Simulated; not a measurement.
# ZrC, r2SCAN: a self-consistent calculation at fixed positions

Program: an electronic-structure code (development build), plane waves with its own PAW datasets. The cell is a known structure type with other elements put in, at an estimated volume. It was generated, and needn't be a real material.

## Input

Lengths are in Å, energies in eV and positions fractional. Keys for the starting density, mixing and convergence are left out.

```yaml
crystal:
  lattice:
    - [2.96607, 0.0, 0.0]
    - [-1.483035, 2.568696, 0.0]
    - [0.0, 0.0, 2.896868]
  atoms:
    - { symbol: Zr, position: [0.0, 0.0, 0.0] }
    - { symbol: C, position: [0.6667, 0.3333, 0.5] }
kpoints:
  mp_grid: { grid: [7, 7, 6], shift: [0.0, 0.0, 0.0] }
magnetization:
  spin_polarized: false
scf:
  occupations: { method: fermi_dirac }
  lower_state_search: "off"
hamiltonian:
  pseudopotentials: { kind: paw }
  xc: r2scan
basis:
  ecutwfc: 500
```

## Result

- Free energy: -4446.3322 eV per cell, -2223.1661 eV per atom (its zero depends on the PAW datasets)
- Energy extrapolated to zero smearing: -4446.3268 eV per cell
- Valence electrons: 16
- k-points at the start of the run: 64
- Spin: not polarised

Electrons near each atom are the smooth valence density's integral over a sphere (radii in Å: Zr 1.40, C 1.06). The spheres may overlap, only waves up to 11 Å⁻¹ are summed, and the values aren't ionic charges.

| Atom | Electrons |
|---|---|
| Zr 1 | 10.80 |
| C 2 | 4.10 |

Long-wave Fourier components of the smooth valence density, as its integral over the cell times exp(-iG·r), in electrons:

| h k l | d, Å | Re | Im |
|---|---|---|---|
| 0 0 1 | 2.897 | 3.20 | 0.00 |
| 0 1 0 | 2.569 | 3.92 | -1.86 |
| 1 0 0 | 2.569 | 3.92 | 1.86 |
| 1 -1 0 | 2.569 | 3.92 | -1.86 |
| 0 1 1 | 1.922 | 3.50 | 0.89 |
| 0 1 -1 | 1.922 | 3.50 | 0.89 |
| 1 0 1 | 1.922 | 3.50 | -0.89 |
| 1 0 -1 | 1.922 | 3.50 | -0.89 |
| 1 -1 1 | 1.922 | 3.50 | 0.89 |
| 1 -1 -1 | 1.922 | 3.50 | 0.89 |
| 1 1 0 | 1.483 | 1.73 | 0.00 |
| 1 -2 0 | 1.483 | 1.73 | 0.00 |
| 2 -1 0 | 1.483 | 1.73 | 0.00 |
| 0 0 2 | 1.448 | 1.52 | 0.00 |

This state isn't known to be the ground state.
